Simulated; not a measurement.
# Ti4Na4O6, PBE: a self-consistent calculation at fixed positions

Program: an electronic-structure code (development build), plane waves with its own PAW datasets. The cell is a known structure type with other elements put in, at an estimated volume. It was generated, and needn't be a real material.

## Input

Lengths are in Å, energies in eV and positions fractional. Keys for the starting density, mixing and convergence are left out.

```yaml
crystal:
  lattice:
    - [5.9109, 0.0, 0.0]
    - [0.0, 6.044962, 0.0]
    - [-2.765397, 0.0, 5.300981]
  atoms:
    - { symbol: Ti, position: [0.335, 0.122, 0.073], spin: 1.0 }
    - { symbol: Ti, position: [0.665, 0.622, 0.427], spin: 1.0 }
    - { symbol: Ti, position: [0.665, 0.878, 0.927], spin: 1.0 }
    - { symbol: Ti, position: [0.335, 0.378, 0.573], spin: 1.0 }
    - { symbol: Na, position: [0.152, 0.846, 0.411] }
    - { symbol: Na, position: [0.848, 0.346, 0.089] }
    - { symbol: Na, position: [0.848, 0.154, 0.589] }
    - { symbol: Na, position: [0.152, 0.654, 0.911] }
    - { symbol: O, position: [0.372, 0.425, 0.247] }
    - { symbol: O, position: [0.628, 0.925, 0.253] }
    - { symbol: O, position: [0.628, 0.575, 0.753] }
    - { symbol: O, position: [0.372, 0.075, 0.747] }
    - { symbol: O, position: [0.0, 0.0, 0.0] }
    - { symbol: O, position: [0.0, 0.5, 0.5] }
kpoints:
  mp_grid: { grid: [4, 3, 4], shift: [0.5, 0.0, 0.5] }
magnetization:
  spin_polarized: true
scf:
  occupations: { method: fermi_dirac }
hamiltonian:
  pseudopotentials: { kind: paw }
  xc: pbe
basis:
  ecutwfc: 420
```

## Result

- Free energy: -19357.9111 eV per cell, -1382.7079 eV per atom (its zero depends on the PAW datasets)
- Energy extrapolated to zero smearing: -19357.7169 eV per cell
- Valence electrons: 120
- k-points at the start of the run: 16
- Spin: collinear, with every site's spin moment under 0.01 μB

Electrons near each atom are the smooth valence density's integral over a sphere (radii in Å: Ti 1.40, Na 1.40, O 0.95). The spheres may overlap, only waves up to 11 Å⁻¹ are summed, and the values aren't ionic charges.

| Atom | Electrons |
|---|---|
| Ti 1 | 11.42 |
| Ti 2 | 11.42 |
| Ti 3 | 11.42 |
| Ti 4 | 11.42 |
| Na 5 | 8.46 |
| Na 6 | 8.46 |
| Na 7 | 8.46 |
| Na 8 | 8.46 |
| O 9 | 5.69 |
| O 10 | 5.69 |
| O 11 | 5.69 |
| O 12 | 5.69 |
| O 13 | 5.70 |
| O 14 | 5.70 |

Long-wave Fourier components of the smooth valence density, as its integral over the cell times exp(-iG·r), in electrons:

| h k l | d, Å | Re | Im |
|---|---|---|---|
| 1 0 0 | 5.241 | -6.22 | 0.00 |
| 0 1 1 | 3.986 | 18.3 | 0.00 |
| 0 1 -1 | 3.986 | 18.3 | 0.00 |
| 1 1 0 | 3.960 | -7.99 | 0.00 |
| 1 -1 0 | 3.960 | 7.99 | 0.00 |
| 1 1 -1 | 3.891 | -5.18 | 0.00 |
| 1 -1 -1 | 3.891 | -5.18 | 0.00 |
| 0 2 0 | 3.022 | 11.5 | 0.00 |
| 1 0 -2 | 2.986 | 19.7 | 0.00 |
| 1 1 1 | 2.745 | -10.3 | 0.00 |
| 1 -1 1 | 2.745 | -10.3 | 0.00 |
| 1 1 -2 | 2.677 | 6.54 | 0.00 |
| 1 -1 -2 | 2.677 | -6.54 | 0.00 |
| 2 1 -1 | 2.654 | 18.6 | 0.00 |

This state isn't known to be the ground state.
